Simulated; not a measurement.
# SH2, HSE06: a self-consistent calculation at fixed positions

Program: an electronic-structure code (development build), plane waves with its own PAW datasets. The cell is a known structure type with other elements put in, at an estimated volume. It was generated, and needn't be a real material.

## Input

Lengths are in Å, energies in eV and positions fractional. Keys for the starting density, mixing and convergence are left out.

```yaml
crystal:
  lattice:
    - [0.0, 2.863888, 2.863888]
    - [2.863888, 0.0, 2.863888]
    - [2.863888, 2.863888, 0.0]
  atoms:
    - { symbol: S, position: [0.0, 0.0, 0.0] }
    - { symbol: H, position: [0.25, 0.25, 0.25] }
    - { symbol: H, position: [0.75, 0.75, 0.75] }
kpoints:
  mp_grid: { grid: [3, 3, 3], shift: [0, 0, 0] }
magnetization:
  spin_polarized: false
scf:
  occupations: { method: gaussian, width: 0.0374 }
hamiltonian:
  pseudopotentials: { kind: paw }
  xc: hse06
basis:
  ecutwfc: 420
```

## Result

The hybrid ran on the mesh above. Its free energy and density were then corrected to a 5×5×5 mesh, by adding the change that a PBE run showed between the two meshes.

- Free energy: -929.0472 eV per cell, -309.6824 eV per atom (its zero depends on the PAW datasets)
- Valence electrons: 8
- k-points at the start of the run: 4
- Spin: not polarised

Electrons near each atom are the smooth valence density's integral over a sphere (radii in Å: S 1.32, H 0.66). The spheres may overlap, only waves up to 11 Å⁻¹ are summed, and the values aren't ionic charges.

| Atom | Electrons |
|---|---|
| S 1 | 4.89 |
| H 2 | 0.32 |
| H 3 | 0.32 |

Long-wave Fourier components of the smooth valence density, as its integral over the cell times exp(-iG·r), in electrons:

| h k l | d, Å | Re | Im |
|---|---|---|---|
| 0 0 1 | 3.307 | 2.94 | 0.00 |
| 0 1 0 | 3.307 | 2.94 | 0.00 |
| 1 0 0 | 3.307 | 2.94 | 0.00 |
| 1 1 1 | 3.307 | 2.94 | 0.00 |
| 0 1 1 | 2.864 | 1.46 | 0.00 |
| 1 0 1 | 2.864 | 1.46 | 0.00 |
| 1 1 0 | 2.864 | 1.46 | 0.00 |
| 1 2 1 | 2.025 | 1.25 | 0.00 |
| 2 1 1 | 2.025 | 1.25 | 0.00 |
| 0 1 -1 | 2.025 | 1.25 | 0.00 |
| 1 0 -1 | 2.025 | 1.25 | 0.00 |
| 1 1 2 | 2.025 | 1.25 | 0.00 |
| 1 -1 0 | 2.025 | 1.25 | 0.00 |
| 0 1 2 | 1.727 | 0.28 | 0.00 |

This state isn't known to be the ground state.
